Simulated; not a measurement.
# Cl6HfTe4, r2SCAN: a self-consistent calculation at fixed positions

Program: an electronic-structure code (development build), plane waves with its own PAW datasets. The cell is a known structure type with other elements put in, at an estimated volume, with no exact symmetry. It was generated, and needn't be a real material.

## Input

Lengths are in Å, energies in eV and positions fractional. Keys for the starting density, mixing and convergence are left out.

```yaml
crystal:
  lattice:
    - [6.99293292, 0.05437907, 0.02013661]
    - [0.70108027, 6.73442218, -0.0284666]
    - [2.0453244, 1.97208324, 7.39129637]
  atoms:
    - { symbol: Cl, position: [0.120082, 0.64079, 0.106584] }
    - { symbol: Cl, position: [0.868965, 0.341653, 0.888325] }
    - { symbol: Hf, position: [0.997381, 0.999398, 0.997423] }
    - { symbol: Cl, position: [0.207861, 0.015951, 0.690875] }
    - { symbol: Cl, position: [0.774116, 0.96024, 0.309292] }
    - { symbol: Cl, position: [0.274302, 0.127367, 0.082191] }
    - { symbol: Cl, position: [0.724245, 0.870301, 0.919826] }
    - { symbol: Te, position: [0.489121, 0.428828, 0.289765] }
    - { symbol: Te, position: [0.500888, 0.566146, 0.725334] }
    - { symbol: Te, position: [0.274666, 0.695468, 0.465905] }
    - { symbol: Te, position: [0.724177, 0.340925, 0.531779] }
kpoints:
  mp_grid: { grid: [3, 3, 3], shift: [0.0, 0.5, 0.0] }
magnetization:
  spin_polarized: false
scf:
  occupations: { method: fermi_dirac, width: 0.0806 }
  lower_state_search: "off"
hamiltonian:
  pseudopotentials: { kind: paw }
  xc: r2scan
basis:
  ecutwfc: 500
```

## Result

- Free energy: -50225.6980 eV per cell, -4565.9725 eV per atom (its zero depends on the PAW datasets)
- Energy extrapolated to zero smearing: -50225.6976 eV per cell
- Valence electrons: 132
- k-points at the start of the run: 14
- Spin: not polarised

Electrons near each atom are the smooth valence density's integral over a sphere (radii in Å: Cl 1.28, Hf 1.40, Te 1.40). The spheres may overlap, only waves up to 11 Å⁻¹ are summed, and the values aren't ionic charges.

| Atom | Electrons |
|---|---|
| Cl 1 | 6.24 |
| Cl 2 | 6.27 |
| Hf 3 | 23.85 |
| Cl 4 | 6.25 |
| Cl 5 | 6.23 |
| Cl 6 | 6.22 |
| Cl 7 | 6.24 |
| Te 8 | 13.97 |
| Te 9 | 13.99 |
| Te 10 | 13.94 |
| Te 11 | 14.02 |

Long-wave Fourier components of the smooth valence density, as its integral over the cell times exp(-iG·r), in electrons:

| h k l | d, Å | Re | Im |
|---|---|---|---|
| 0 0 1 | 7.394 | 6.26 | 0.52 |
| 1 0 0 | 6.741 | 0.27 | -0.04 |
| 0 1 0 | 6.512 | -0.79 | 1.68 |
| 1 0 1 | 5.723 | 29.4 | 1.27 |
| 0 1 1 | 5.642 | 34.1 | -1.21 |
| 1 1 1 | 4.897 | 13.2 | 5.14 |
| 1 1 0 | 4.788 | 60.3 | -0.98 |
| 1 -1 0 | 4.586 | 23.9 | -1.56 |
| 1 0 -1 | 4.469 | 39.0 | 0.05 |
| 0 1 -1 | 4.372 | 35.4 | -0.72 |
| 1 -1 -1 | 3.917 | 32.2 | 2.31 |
| 1 -1 1 | 3.877 | 27.5 | 3.41 |
| 0 0 2 | 3.697 | 19.3 | 2.78 |
| 1 0 2 | 3.636 | 24.4 | -0.89 |

This state isn't known to be the ground state.
